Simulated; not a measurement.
# PrCl2, a composed functional: a self-consistent calculation at fixed positions

Program: an electronic-structure code (development build), plane waves with its own PAW datasets. The system is an isolated atom, molecule or cluster in a periodic box.

## Input

Lengths are in Å, energies in eV and positions fractional. Keys for the starting density, mixing and convergence are left out.

```yaml
crystal:
  lattice:
    - [13.693244, 0.0, 0.0]
    - [0.0, 13.693244, 0.0]
    - [0.0, 0.0, 13.693244]
  atoms:
    - { symbol: Pr, position: [0.5, 0.5, 0.5], spin: 2 }
    - { symbol: Cl, position: [0.5, 0.5, 0.709030885] }
    - { symbol: Cl, position: [0.5, 0.5, 0.290969115] }
kpoints:
  mp_grid: { grid: [1, 1, 1], shift: [0, 0, 0] }
magnetization:
  spin_polarized: true
scf:
  occupations: { method: fermi_dirac }
hamiltonian:
  pseudopotentials: { kind: paw }
  xc:
    exchange: pbe
    correlation: pbe
    exx: { coeff: 0.414, omega: 0.212 }
total_charge: 1
basis:
  ecutwfc: 420
```

## Result

- Free energy: -9098.9871 eV per cell, -3032.9957 eV per atom (its zero depends on the PAW datasets)
- Energy extrapolated to zero smearing: -9098.9871 eV per cell
- Valence electrons: 26
- k-points at the start of the run: 1
- Spin: collinear
- Total spin moment of the cell: about 2.0 μB

Electrons near each atom are the smooth valence density's integral over a sphere (radii in Å: Pr 1.40, Cl 1.28). The spheres may overlap, only waves up to 11 Å⁻¹ are summed, and the values aren't ionic charges. The spin moments are the program's own, from other spheres that don't overlap.

| Atom | Electrons | Spin moment, μB |
|---|---|---|
| Pr 1 | 10.01 | 2.05 |
| Cl 2 | 6.11 | -0.05 |
| Cl 3 | 6.11 | -0.05 |

Long-wave Fourier components of the smooth valence density, as its integral over the cell times exp(-iG·r), in electrons:

| h k l | d, Å | Re | Im |
|---|---|---|---|
| 0 0 1 | 13.693 | -14.6 | 0.00 |
| 0 1 0 | 13.693 | -25.1 | 0.00 |
| 1 0 0 | 13.693 | -25.1 | 0.00 |
| 0 1 1 | 9.683 | 14.1 | 0.00 |
| 0 1 -1 | 9.683 | 14.1 | 0.00 |
| 1 0 1 | 9.683 | 14.1 | 0.00 |
| 1 0 -1 | 9.683 | 14.1 | 0.00 |
| 1 1 0 | 9.683 | 24.2 | 0.00 |
| 1 -1 0 | 9.683 | 24.2 | 0.00 |
| 1 1 1 | 7.906 | -13.6 | 0.00 |
| 1 1 -1 | 7.906 | -13.6 | 0.00 |
| 1 -1 1 | 7.906 | -13.6 | 0.00 |
| 1 -1 -1 | 7.906 | -13.6 | 0.00 |
| 0 0 2 | 6.847 | -1.50 | 0.00 |

This state isn't known to be the ground state.
